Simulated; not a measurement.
# Zr4P8, r2SCAN: a self-consistent calculation at fixed positions

Program: an electronic-structure code (development build), plane waves with its own PAW datasets. The cell is a slab in vacuum. It was generated, and needn't be a real material.

## Input

Lengths are in Å, energies in eV and positions fractional. Keys for the starting density, mixing and convergence are left out.

```yaml
crystal:
  lattice:
    - [3.734719, 0.0, 0.0]
    - [-0.335853, 8.547845, 0.0]
    - [0.0, 0.0, 18.328663]
  atoms:
    - { symbol: Zr, position: [0.241849, 0.124829, 0.259262] }
    - { symbol: Zr, position: [0.696704, 0.640345, 0.260634] }
    - { symbol: Zr, position: [0.220891, 0.311104, 0.098662] }
    - { symbol: Zr, position: [0.711822, 0.843602, 0.075475] }
    - { symbol: P, position: [0.271649, 0.648759, 0.145551] }
    - { symbol: P, position: [0.778403, 0.144831, 0.039528] }
    - { symbol: P, position: [0.19411, 0.823095, 0.314328] }
    - { symbol: P, position: [0.746204, 0.31024, 0.20294] }
    - { symbol: P, position: [0.271971, 0.028341, 0.141786] }
    - { symbol: P, position: [0.747109, 0.535666, 0.028837] }
    - { symbol: P, position: [0.232179, 0.433523, 0.310266] }
    - { symbol: P, position: [0.770949, 0.976501, 0.212024] }
kpoints:
  mp_grid: { grid: [5, 2, 1], shift: [0.5, 0.5, 0.0] }
magnetization:
  spin_polarized: false
scf:
  occupations: { method: gaussian, width: 0.063 }
  lower_state_search: "off"
hamiltonian:
  pseudopotentials: { kind: paw }
  xc: r2scan
basis:
  ecutwfc: 500
```

## Result

- Free energy: -22856.1218 eV per cell, -1904.6768 eV per atom (its zero depends on the PAW datasets)
- Energy extrapolated to zero smearing: -22856.1110 eV per cell
- Valence electrons: 88
- k-points at the start of the run: 5
- Spin: not polarised

Electrons near each atom are the smooth valence density's integral over a sphere (radii in Å: Zr 1.40, P 1.39). The spheres may overlap, only waves up to 11 Å⁻¹ are summed, and the values aren't ionic charges.

| Atom | Electrons |
|---|---|
| Zr 1 | 10.52 |
| Zr 2 | 9.99 |
| Zr 3 | 10.13 |
| Zr 4 | 9.99 |
| P 5 | 4.44 |
| P 6 | 4.57 |
| P 7 | 4.42 |
| P 8 | 4.62 |
| P 9 | 5.14 |
| P 10 | 4.13 |
| P 11 | 4.31 |
| P 12 | 5.08 |

Long-wave Fourier components of the smooth valence density, as its integral over the cell times exp(-iG·r), in electrons:

| h k l | d, Å | Re | Im |
|---|---|---|---|
| 0 0 1 | 18.329 | 32.8 | -63.6 |
| 0 0 2 | 9.164 | -19.8 | -27.1 |
| 0 1 0 | 8.548 | 3.35 | -1.40 |
| 0 1 1 | 7.747 | 1.99 | -6.02 |
| 0 1 -1 | 7.747 | 3.46 | -0.06 |
| 0 1 2 | 6.251 | -5.65 | -4.88 |
| 0 1 -2 | 6.251 | 2.96 | 4.27 |
| 0 0 3 | 6.110 | 2.85 | 0.69 |
| 0 1 3 | 4.971 | -4.24 | 3.65 |
| 0 1 -3 | 4.971 | -3.00 | 4.58 |
| 0 0 4 | 4.582 | 8.51 | -20.1 |
| 0 2 0 | 4.274 | -5.74 | -3.69 |
| 0 2 1 | 4.162 | -10.2 | 7.89 |
| 0 2 -1 | 4.162 | 1.91 | 0.47 |

This state isn't known to be the ground state.
